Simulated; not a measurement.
# Cl10Pa2, LDA: a self-consistent calculation at fixed positions

Program: an electronic-structure code (development build), plane waves with its own PAW datasets. The cell is disordered. It was generated, and needn't be a real material.

## Input

Lengths are in Å, energies in eV and positions fractional. Keys for the starting density, mixing and convergence are left out.

```yaml
crystal:
  lattice:
    - [7.397702, 1.591712, 0.270088]
    - [-0.244982, 6.559331, -0.648461]
    - [0.658624, 0.706757, 7.512419]
  atoms:
    - { symbol: Cl, position: [0.156145, 0.328977, 0.113552] }
    - { symbol: Cl, position: [0.844308, 0.146472, 0.381183] }
    - { symbol: Cl, position: [0.445358, 0.022762, 0.974254] }
    - { symbol: Cl, position: [0.584715, 0.901338, 0.296311] }
    - { symbol: Cl, position: [0.779704, 0.576604, 0.499272] }
    - { symbol: Cl, position: [0.165293, 0.260684, 0.473696] }
    - { symbol: Cl, position: [0.326385, 0.672758, 0.106014] }
    - { symbol: Cl, position: [0.48639, 0.16859, 0.622845] }
    - { symbol: Cl, position: [0.944224, 0.726876, 0.160948] }
    - { symbol: Cl, position: [0.52751, 0.329053, 0.244175] }
    - { symbol: Pa, position: [0.303133, 0.703568, 0.641039] }
    - { symbol: Pa, position: [0.862451, 0.172933, 0.847737] }
kpoints:
  mp_grid: { grid: [3, 3, 3], shift: [0.0, 0.0, 0.0] }
magnetization:
  spin_polarized: false
scf:
  occupations: { method: fermi_dirac }
  lower_state_search: "off"
hamiltonian:
  pseudopotentials: { kind: paw }
  xc: lda
basis:
  ecutwfc: 420
```

## Result

- Free energy: -36993.3804 eV per cell, -3082.7817 eV per atom (its zero depends on the PAW datasets)
- Energy extrapolated to zero smearing: -36992.7763 eV per cell
- Valence electrons: 96
- k-points at the start of the run: 14
- Spin: not polarised

Electrons near each atom are the smooth valence density's integral over a sphere (radii in Å: Cl 1.28, Pa 1.40). The spheres may overlap, only waves up to 11 Å⁻¹ are summed, and the values aren't ionic charges.

| Atom | Electrons |
|---|---|
| Cl 1 | 6.01 |
| Cl 2 | 5.98 |
| Cl 3 | 6.00 |
| Cl 4 | 5.97 |
| Cl 5 | 6.00 |
| Cl 6 | 6.02 |
| Cl 7 | 5.98 |
| Cl 8 | 6.04 |
| Cl 9 | 5.97 |
| Cl 10 | 5.99 |
| Pa 11 | 9.42 |
| Pa 12 | 9.41 |

Long-wave Fourier components of the smooth valence density, as its integral over the cell times exp(-iG·r), in electrons:

| h k l | d, Å | Re | Im |
|---|---|---|---|
| 0 0 1 | 7.496 | -4.57 | -9.12 |
| 1 0 0 | 7.386 | -6.07 | -2.88 |
| 0 1 0 | 6.497 | 4.12 | -9.34 |
| 1 0 1 | 5.684 | 5.47 | -3.81 |
| 1 1 0 | 5.357 | 0.73 | 2.88 |
| 0 1 -1 | 4.990 | 2.03 | -2.85 |
| 1 0 -1 | 4.920 | -1.30 | -4.35 |
| 0 1 1 | 4.833 | 6.23 | 5.76 |
| 1 1 1 | 4.527 | 6.69 | 14.1 |
| 1 -1 0 | 4.509 | -11.3 | 10.8 |
| 1 1 -1 | 4.207 | -4.47 | -6.18 |
| 1 -1 1 | 4.066 | -4.85 | -5.34 |
| 0 0 2 | 3.748 | 1.63 | -8.29 |
| 2 0 0 | 3.693 | -0.44 | 12.4 |

This state isn't known to be the ground state.
